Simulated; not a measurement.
# Sn2Ag3, PBE: a self-consistent calculation at fixed positions

Program: an electronic-structure code (development build), plane waves with its own PAW datasets. The system is an isolated atom, molecule or cluster in a periodic box.

## Input

Lengths are in Å, energies in eV and positions fractional. Keys for the starting density, mixing and convergence are left out.

```yaml
crystal:
  lattice:
    - [14.998956, 0.0, 0.0]
    - [0.0, 12.97257, 0.0]
    - [0.0, 0.0, 15.021147]
  atoms:
    - { symbol: Sn, position: [0.470883304, 0.423341524, 0.524552991] }
    - { symbol: Ag, position: [0.650243362, 0.429576078, 0.561725596] }
    - { symbol: Ag, position: [0.420105829, 0.404390529, 0.349239952] }
    - { symbol: Sn, position: [0.349756638, 0.440779677, 0.650760048] }
    - { symbol: Ag, position: [0.534512064, 0.595609471, 0.437549397] }
kpoints:
  mp_grid: { grid: [1, 1, 1], shift: [0.0, 0.0, 0.0] }
magnetization:
  spin_polarized: false
scf:
  occupations: { method: fermi_dirac }
  lower_state_search: "off"
hamiltonian:
  pseudopotentials: { kind: paw }
  xc: pbe
total_charge: -1
basis:
  ecutwfc: 420
```

## Result

- Free energy: -34815.8296 eV per cell, -6963.1659 eV per atom (its zero depends on the PAW datasets)
- Energy extrapolated to zero smearing: -34815.6568 eV per cell
- Valence electrons: 86
- k-points at the start of the run: 1
- Spin: not polarised

Electrons near each atom are the smooth valence density's integral over a sphere (radii in Å: Sn 1.40, Ag 1.40). The spheres may overlap, only waves up to 11 Å⁻¹ are summed, and the values aren't ionic charges.

| Atom | Electrons |
|---|---|
| Sn 1 | 12.27 |
| Ag 2 | 17.90 |
| Ag 3 | 17.90 |
| Sn 4 | 12.14 |
| Ag 5 | 17.90 |

Long-wave Fourier components of the smooth valence density, as its integral over the cell times exp(-iG·r), in electrons:

| h k l | d, Å | Re | Im |
|---|---|---|---|
| 0 0 1 | 15.021 | -67.4 | -1.96 |
| 1 0 0 | 14.999 | -67.5 | -3.51 |
| 0 1 0 | 12.973 | -72.4 | -19.3 |
| 1 0 1 | 10.614 | 51.5 | 3.94 |
| 1 0 -1 | 10.614 | 55.7 | -11.0 |
| 0 1 1 | 9.818 | 60.2 | 12.5 |
| 0 1 -1 | 9.818 | 53.4 | 12.7 |
| 1 1 0 | 9.812 | 50.5 | 15.2 |
| 1 -1 0 | 9.812 | 62.3 | -9.63 |
| 1 1 1 | 8.215 | -42.6 | -5.54 |
| 1 1 -1 | 8.215 | -42.4 | -3.27 |
| 1 -1 1 | 8.215 | -44.6 | 1.92 |
| 1 -1 -1 | 8.215 | -49.9 | 19.7 |
| 0 0 2 | 7.511 | 27.6 | 1.08 |

This state isn't known to be the ground state.
